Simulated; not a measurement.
# Ni4C4O12, PBE +U: a self-consistent calculation at fixed positions

Program: an electronic-structure code (development build), plane waves with its own PAW datasets. The cell is a known structure type with other elements put in, at an estimated volume. It was generated, and needn't be a real material.

## Input

Lengths are in Å, energies in eV and positions fractional. Keys for the starting density, mixing and convergence are left out.

```yaml
crystal:
  lattice:
    - [2.3495397, 4.06952437, 0.0]
    - [7.04861709, -4.06952437, 0.0]
    - [0.0, -2.71301221, 5.02755431]
  atoms:
    - { symbol: Ni, position: [0.0, 0.0, 0.0] }
    - { symbol: Ni, position: [0.5, 0.5, 0.0] }
    - { symbol: Ni, position: [0.25, 0.25, 0.5] }
    - { symbol: Ni, position: [0.75, 0.75, 0.5] }
    - { symbol: C, position: [0.375, 0.875, 0.75] }
    - { symbol: C, position: [0.875, 0.375, 0.75] }
    - { symbol: C, position: [0.125, 0.625, 0.25] }
    - { symbol: C, position: [0.625, 0.125, 0.25] }
    - { symbol: O, position: [0.0133, 0.5133, 0.75] }
    - { symbol: O, position: [0.5133, 0.0133, 0.75] }
    - { symbol: O, position: [0.0133, 0.2367, 0.75] }
    - { symbol: O, position: [0.5133, 0.7367, 0.75] }
    - { symbol: O, position: [0.0984, 0.875, 0.75] }
    - { symbol: O, position: [0.5984, 0.375, 0.75] }
    - { symbol: O, position: [0.4867, 0.9867, 0.25] }
    - { symbol: O, position: [0.9867, 0.4867, 0.25] }
    - { symbol: O, position: [0.4867, 0.2633, 0.25] }
    - { symbol: O, position: [0.9867, 0.7633, 0.25] }
    - { symbol: O, position: [0.4016, 0.625, 0.25] }
    - { symbol: O, position: [0.9016, 0.125, 0.25] }
kpoints:
  mp_grid: { grid: [4, 3, 4], shift: [0.0, 0.0, 0.0] }
magnetization:
  spin_polarized: true
scf:
  occupations: { method: gaussian, width: 0.0104 }
hamiltonian:
  pseudopotentials: { kind: paw }
  xc: pbe
  hubbard:
    projectors: all-electron-ortho-atomic
    sites: [{ species: Ni, l: d, u: 4.09, j: 0.9 }]
basis:
  ecutwfc: 420
```

## Result

- Free energy: -31163.4734 eV per cell, -1558.1737 eV per atom (its zero depends on the PAW datasets)
- Energy extrapolated to zero smearing: -31163.4734 eV per cell
- Valence electrons: 160
- k-points at the start of the run: 26 (the crystal's symmetry wasn't imposed)
- Spin: collinear
- Total spin moment of the cell: about 0.0 μB

Electrons near each atom are the smooth valence density's integral over a sphere (radii in Å: Ni 1.38, C 1.06, O 0.95). The spheres may overlap, only waves up to 11 Å⁻¹ are summed, and the values aren't ionic charges. The spin moments are the program's own, from other spheres that don't overlap.

| Atom | Electrons | Spin moment, μB |
|---|---|---|
| Ni 1 | 17.28 | 1.70 |
| Ni 2 | 17.28 | 1.70 |
| Ni 3 | 17.28 | -1.70 |
| Ni 4 | 17.28 | -1.70 |
| C 5 | 5.79 | 0.00 |
| C 6 | 5.79 | 0.00 |
| C 7 | 5.79 | 0.00 |
| C 8 | 5.79 | 0.00 |
| O 9 | 5.94 | 0.00 |
| O 10 | 5.94 | 0.00 |
| O 11 | 5.94 | 0.00 |
| O 12 | 5.94 | 0.00 |
| O 13 | 5.94 | 0.00 |
| O 14 | 5.94 | 0.00 |
| O 15 | 5.94 | 0.00 |
| O 16 | 5.94 | 0.00 |
| O 17 | 5.94 | 0.00 |
| O 18 | 5.94 | 0.00 |
| O 19 | 5.94 | 0.00 |
| O 20 | 5.94 | 0.00 |

Long-wave Fourier components of the smooth valence density, as its integral over the cell times exp(-iG·r), in electrons:

| h k l | d, Å | Re | Im |
|---|---|---|---|
| 1 -1 0 | 3.581 | 35.1 | 0.00 |
| 1 1 -1 | 3.581 | 35.1 | 0.00 |
| 0 2 1 | 3.581 | 35.1 | 0.00 |
| 1 1 1 | 2.766 | 69.9 | 0.00 |
| 0 2 -1 | 2.766 | 69.9 | 0.00 |
| 1 -1 -2 | 2.766 | 69.9 | 0.00 |
| 0 0 2 | 2.514 | -4.37 | 0.00 |
| 2 0 -1 | 2.349 | 34.0 | 0.00 |
| 1 -3 -1 | 2.349 | 34.0 | 0.00 |
| 1 3 0 | 2.349 | 34.0 | 0.00 |
| 2 0 0 | 2.129 | 30.1 | 0.00 |
| 1 -3 0 | 2.129 | -30.1 | 0.00 |
| 2 0 -2 | 2.129 | -30.1 | 0.00 |
| 1 -3 -2 | 2.129 | 30.1 | 0.00 |

This state isn't known to be the ground state.
